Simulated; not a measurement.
# Cu2Ce2Sn2, PBE: a self-consistent calculation at fixed positions

Program: an electronic-structure code (development build), plane waves with its own PAW datasets. The cell is strained, with displaced atoms. It was generated, and needn't be a real material.

## Input

Lengths are in Å, energies in eV and positions fractional. Keys for the starting density, mixing and convergence are left out.

```yaml
crystal:
  lattice:
    - [2.284675, 3.953457, 0.001211]
    - [-2.282017, 3.951923, -3.0e-05]
    - [0.002129, 0.00117, 7.834038]
  atoms:
    - { symbol: Cu, position: [0.350362, 0.323176, 0.234887] }
    - { symbol: Cu, position: [0.6933, 0.667287, 0.764544] }
    - { symbol: Ce, position: [0.992308, 0.002946, 0.998656] }
    - { symbol: Ce, position: [0.975516, 0.009768, 0.48385] }
    - { symbol: Sn, position: [0.315026, 0.339991, 0.754707] }
    - { symbol: Sn, position: [0.669196, 0.6141, 0.248627] }
kpoints:
  mp_grid: { grid: [5, 5, 3], shift: [0.5, 0.0, 0.5] }
magnetization:
  spin_polarized: false
scf:
  occupations: { method: gaussian, width: 0.099 }
  lower_state_search: "off"
hamiltonian:
  pseudopotentials: { kind: paw }
  xc: pbe
basis:
  ecutwfc: 420
```

## Result

- Free energy: -38452.1963 eV per cell, -6408.6994 eV per atom (its zero depends on the PAW datasets)
- Energy extrapolated to zero smearing: -38452.1487 eV per cell
- Valence electrons: 90
- k-points at the start of the run: 38
- Spin: not polarised

Electrons near each atom are the smooth valence density's integral over a sphere (radii in Å: Cu 1.40, Ce 1.40, Sn 1.40). The spheres may overlap, only waves up to 11 Å⁻¹ are summed, and the values aren't ionic charges.

| Atom | Electrons |
|---|---|
| Cu 1 | 18.54 |
| Cu 2 | 18.50 |
| Ce 3 | 9.34 |
| Ce 4 | 9.28 |
| Sn 5 | 12.45 |
| Sn 6 | 12.50 |

Long-wave Fourier components of the smooth valence density, as its integral over the cell times exp(-iG·r), in electrons:

| h k l | d, Å | Re | Im |
|---|---|---|---|
| 0 0 1 | 7.834 | 3.94 | -0.94 |
| 1 0 0 | 3.955 | -10.9 | 3.03 |
| 0 1 0 | 3.953 | -14.9 | -2.89 |
| 1 1 0 | 3.953 | -12.3 | 1.19 |
| 0 0 2 | 3.917 | -38.5 | 1.78 |
| 1 0 1 | 3.532 | -11.7 | 3.39 |
| 1 0 -1 | 3.530 | 8.85 | -4.68 |
| 0 1 -1 | 3.530 | 11.9 | -0.69 |
| 1 1 1 | 3.529 | 7.17 | -6.62 |
| 0 1 1 | 3.529 | -14.9 | 0.64 |
| 1 1 -1 | 3.529 | -10.6 | 6.64 |
| 1 0 2 | 2.784 | 23.2 | 0.70 |
| 0 1 -2 | 2.783 | 34.6 | 0.88 |
| 1 1 2 | 2.783 | 32.5 | 0.21 |

This state isn't known to be the ground state.
